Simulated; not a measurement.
# TbIrF6Rh, r2SCAN: a self-consistent calculation at fixed positions

Program: an electronic-structure code (development build), plane waves with its own PAW datasets. The cell is a crystal's, with a point defect. It was generated, and needn't be a real material.

## Input

Lengths are in Å, energies in eV and positions fractional. Keys for the starting density, mixing and convergence are left out.

```yaml
crystal:
  lattice:
    - [2.728343, 4.749478, 0.006386]
    - [-2.780034, 4.779321, 0.027054]
    - [-2.78135, 1.620376, 4.970371]
  atoms:
    - { symbol: Tb, position: [0.484287, 0.021581, 0.47133] }
    - { symbol: Ir, position: [0.055983, 0.985937, 0.029148] }
    - { symbol: F, position: [0.230664, 0.120207, 0.756505] }
    - { symbol: F, position: [0.645258, 0.496324, 0.758913] }
    - { symbol: F, position: [0.890248, 0.872574, 0.751253] }
    - { symbol: F, position: [0.738605, 0.862305, 0.25206] }
    - { symbol: F, position: [0.391205, 0.522863, 0.251756] }
    - { symbol: F, position: [0.088342, 0.127404, 0.252214] }
    - { symbol: Rh, position: [0.745682, 0.528664, 0.138677] }
kpoints:
  mp_grid: { grid: [4, 5, 4], shift: [0.0, 0.0, 0.0] }
magnetization:
  spin_polarized: false
scf:
  occupations: { method: fermi_dirac }
  lower_state_search: standard
hamiltonian:
  pseudopotentials: { kind: paw }
  xc: r2scan
basis:
  ecutwfc: 500
```

## Result

- Free energy: -33171.1024 eV per cell, -3685.6780 eV per atom (its zero depends on the PAW datasets)
- Energy extrapolated to zero smearing: -33170.9353 eV per cell
- Valence electrons: 95
- k-points at the start of the run: 42
- Spin: not polarised

Electrons near each atom are the smooth valence density's integral over a sphere (radii in Å: Tb 1.40, Ir 1.40, F 0.96, Rh 1.40). The spheres may overlap, only waves up to 11 Å⁻¹ are summed, and the values aren't ionic charges.

| Atom | Electrons |
|---|---|
| Tb 1 | 17.02 |
| Ir 2 | 16.20 |
| F 3 | 6.80 |
| F 4 | 6.73 |
| F 5 | 6.69 |
| F 6 | 6.77 |
| F 7 | 6.84 |
| F 8 | 6.97 |
| Rh 9 | 16.45 |

Long-wave Fourier components of the smooth valence density, as its integral over the cell times exp(-iG·r), in electrons:

| h k l | d, Å | Re | Im |
|---|---|---|---|
| 0 0 1 | 4.954 | 7.85 | -15.7 |
| 0 1 1 | 4.573 | -7.52 | 10.3 |
| 1 1 0 | 4.528 | -1.77 | -19.1 |
| 1 0 0 | 4.518 | -0.93 | 9.64 |
| 1 1 1 | 4.023 | 18.1 | -11.2 |
| 0 1 0 | 4.009 | 17.9 | 2.77 |
| 1 0 -1 | 4.005 | 19.1 | 3.20 |
| 0 1 2 | 2.950 | 20.2 | 8.50 |
| 1 0 1 | 2.922 | 23.7 | 6.75 |
| 1 1 -1 | 2.920 | 23.9 | -10.7 |
| 1 2 1 | 2.764 | 14.1 | 1.58 |
| 1 -1 -1 | 2.754 | 12.0 | -7.14 |
| 2 1 0 | 2.739 | 15.4 | -8.00 |
| 1 1 2 | 2.530 | -12.7 | -3.01 |

This state isn't known to be the ground state.
